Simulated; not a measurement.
# Lu12, LDA: a self-consistent calculation at fixed positions

Program: an electronic-structure code (development build), plane waves with its own PAW datasets. The cell is a slab in vacuum. It was generated, and needn't be a real material.

## Input

Lengths are in Å, energies in eV and positions fractional. Keys for the starting density, mixing and convergence are left out.

```yaml
crystal:
  lattice:
    - [5.504342, 0.0, 0.0]
    - [-0.047643, 3.48128, 0.0]
    - [0.0, 0.0, 27.120035]
  atoms:
    - { symbol: Lu, position: [0.250597, 0.474928, 0.036843] }
    - { symbol: Lu, position: [0.252767, 0.992509, 0.144582] }
    - { symbol: Lu, position: [0.225377, 0.500906, 0.259446] }
    - { symbol: Lu, position: [0.223193, 0.974282, 0.368539] }
    - { symbol: Lu, position: [0.223334, 0.494243, 0.480268] }
    - { symbol: Lu, position: [0.230726, 0.974276, 0.590109] }
    - { symbol: Lu, position: [0.747169, 0.010576, 0.076546] }
    - { symbol: Lu, position: [0.720067, 0.49041, 0.181469] }
    - { symbol: Lu, position: [0.728031, 0.983089, 0.295969] }
    - { symbol: Lu, position: [0.729805, 0.521854, 0.406572] }
    - { symbol: Lu, position: [0.722977, 0.964764, 0.518791] }
    - { symbol: Lu, position: [0.702027, 0.488539, 0.627133] }
kpoints:
  mp_grid: { grid: [3, 5, 1], shift: [0.0, 0.0, 0.0] }
magnetization:
  spin_polarized: false
scf:
  occupations: { method: cold, width: 0.0816 }
  lower_state_search: "off"
hamiltonian:
  pseudopotentials: { kind: paw }
  xc: lda
basis:
  ecutwfc: 420
```

## Result

- Free energy: -173912.0301 eV per cell, -14492.6692 eV per atom (its zero depends on the PAW datasets)
- Energy extrapolated to zero smearing: -173912.0357 eV per cell
- Valence electrons: 300
- k-points at the start of the run: 8
- Spin: not polarised

Electrons near each atom are the smooth valence density's integral over a sphere (radii in Å: Lu 1.40). The spheres may overlap, only waves up to 11 Å⁻¹ are summed, and the values aren't ionic charges.

| Atom | Electrons |
|---|---|
| Lu 1 | 22.82 |
| Lu 2 | 22.91 |
| Lu 3 | 22.88 |
| Lu 4 | 22.90 |
| Lu 5 | 22.88 |
| Lu 6 | 22.88 |
| Lu 7 | 22.89 |
| Lu 8 | 22.90 |
| Lu 9 | 22.89 |
| Lu 10 | 22.89 |
| Lu 11 | 22.90 |
| Lu 12 | 22.83 |

Long-wave Fourier components of the smooth valence density, as its integral over the cell times exp(-iG·r), in electrons:

| h k l | d, Å | Re | Im |
|---|---|---|---|
| 0 0 1 | 27.120 | -61.9 | -109 |
| 0 0 2 | 13.560 | 33.8 | -56.3 |
| 0 0 3 | 9.040 | -1.86 | -1.76 |
| 0 0 4 | 6.780 | -22.0 | -36.0 |
| 1 0 0 | 5.504 | -7.60 | -1.03 |
| 0 0 5 | 5.424 | 11.6 | -21.0 |
| 1 0 1 | 5.394 | -5.20 | -12.2 |
| 1 0 -1 | 5.394 | 6.08 | -9.20 |
| 1 0 2 | 5.100 | 8.17 | -2.09 |
| 1 0 -2 | 5.100 | -5.28 | -20.9 |
| 1 0 3 | 4.701 | 0.52 | -5.34 |
| 1 0 -3 | 4.701 | 0.49 | 0.70 |
| 0 0 6 | 4.520 | -2.80 | 5.03 |
| 1 0 4 | 4.273 | -3.33 | -19.3 |

This state isn't known to be the ground state.
